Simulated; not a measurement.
# B3H6NaSr4, RPBE: a self-consistent calculation at fixed positions

Program: an electronic-structure code (development build), plane waves with its own PAW datasets. The cell is a known structure type with other elements put in, at an estimated volume, with no exact symmetry. It was generated, and needn't be a real material.

## Input

Lengths are in Å, energies in eV and positions fractional. Keys for the starting density, mixing and convergence are left out.

```yaml
crystal:
  lattice:
    - [-3.83779914, 3.84336198, 3.82877138]
    - [3.85249963, -3.82798101, 3.8280919]
    - [3.83255286, 3.82273472, -3.81339041]
  atoms:
    - { symbol: B, position: [0.037657, 0.519795, 0.511221] }
    - { symbol: B, position: [0.492052, 0.004476, 0.496903] }
    - { symbol: B, position: [0.509828, 0.497409, 0.012005] }
    - { symbol: H, position: [0.027459, 0.336404, 0.347155] }
    - { symbol: H, position: [0.334786, 0.004823, 0.328891] }
    - { symbol: H, position: [0.989346, 0.673081, 0.679473] }
    - { symbol: H, position: [0.687767, 0.998233, 0.678673] }
    - { symbol: H, position: [0.342046, 0.322959, 0.013877] }
    - { symbol: H, position: [0.680361, 0.688529, 0.020493] }
    - { symbol: Na, position: [0.009928, 0.021855, 0.000186] }
    - { symbol: Sr, position: [0.494003, 0.493715, 0.484303] }
    - { symbol: Sr, position: [0.494553, 0.994814, 0.994501] }
    - { symbol: Sr, position: [0.983401, 0.987726, 0.495196] }
    - { symbol: Sr, position: [0.000458, 0.49471, 0.999554] }
kpoints:
  mp_grid: { grid: [4, 4, 4], shift: [0.0, 0.0, 0.5] }
magnetization:
  spin_polarized: false
scf:
  occupations: { method: fermi_dirac }
  lower_state_search: "off"
hamiltonian:
  pseudopotentials: { kind: paw }
  xc: rpbe
basis:
  ecutwfc: 420
```

## Result

- Free energy: -16254.9560 eV per cell, -1161.0683 eV per atom (its zero depends on the PAW datasets)
- Energy extrapolated to zero smearing: -16254.8754 eV per cell
- Valence electrons: 64
- k-points at the start of the run: 32
- Spin: not polarised

Electrons near each atom are the smooth valence density's integral over a sphere (radii in Å: B 1.15, H 0.66, Na 1.40, Sr 1.40). The spheres may overlap, only waves up to 11 Å⁻¹ are summed, and the values aren't ionic charges.

| Atom | Electrons |
|---|---|
| B 1 | 2.56 |
| B 2 | 2.59 |
| B 3 | 2.60 |
| H 4 | 0.72 |
| H 5 | 0.74 |
| H 6 | 0.65 |
| H 7 | 0.64 |
| H 8 | 0.71 |
| H 9 | 0.68 |
| Na 10 | 8.51 |
| Sr 11 | 8.05 |
| Sr 12 | 8.04 |
| Sr 13 | 8.04 |
| Sr 14 | 8.03 |

Long-wave Fourier components of the smooth valence density, as its integral over the cell times exp(-iG·r), in electrons:

| h k l | d, Å | Re | Im |
|---|---|---|---|
| 0 1 0 | 5.434 | 5.52 | -0.55 |
| 1 -1 0 | 5.431 | 5.74 | 0.93 |
| 1 0 0 | 5.428 | 5.40 | -0.79 |
| 0 0 1 | 5.424 | 5.50 | -0.82 |
| 1 0 -1 | 5.414 | 5.62 | -1.21 |
| 0 1 -1 | 5.407 | 5.59 | -2.34 |
| 1 -1 -1 | 3.842 | -8.40 | 1.61 |
| 1 -1 1 | 3.833 | -8.46 | -1.17 |
| 1 1 -1 | 3.828 | -8.44 | -3.16 |
| 0 1 1 | 3.139 | 3.48 | -0.63 |
| 1 -2 0 | 3.138 | 3.49 | 1.22 |
| 1 1 0 | 3.136 | 3.14 | 0.12 |
| 1 0 1 | 3.135 | 3.30 | 0.33 |
| 2 -1 0 | 3.134 | 3.59 | 2.06 |

This state isn't known to be the ground state.
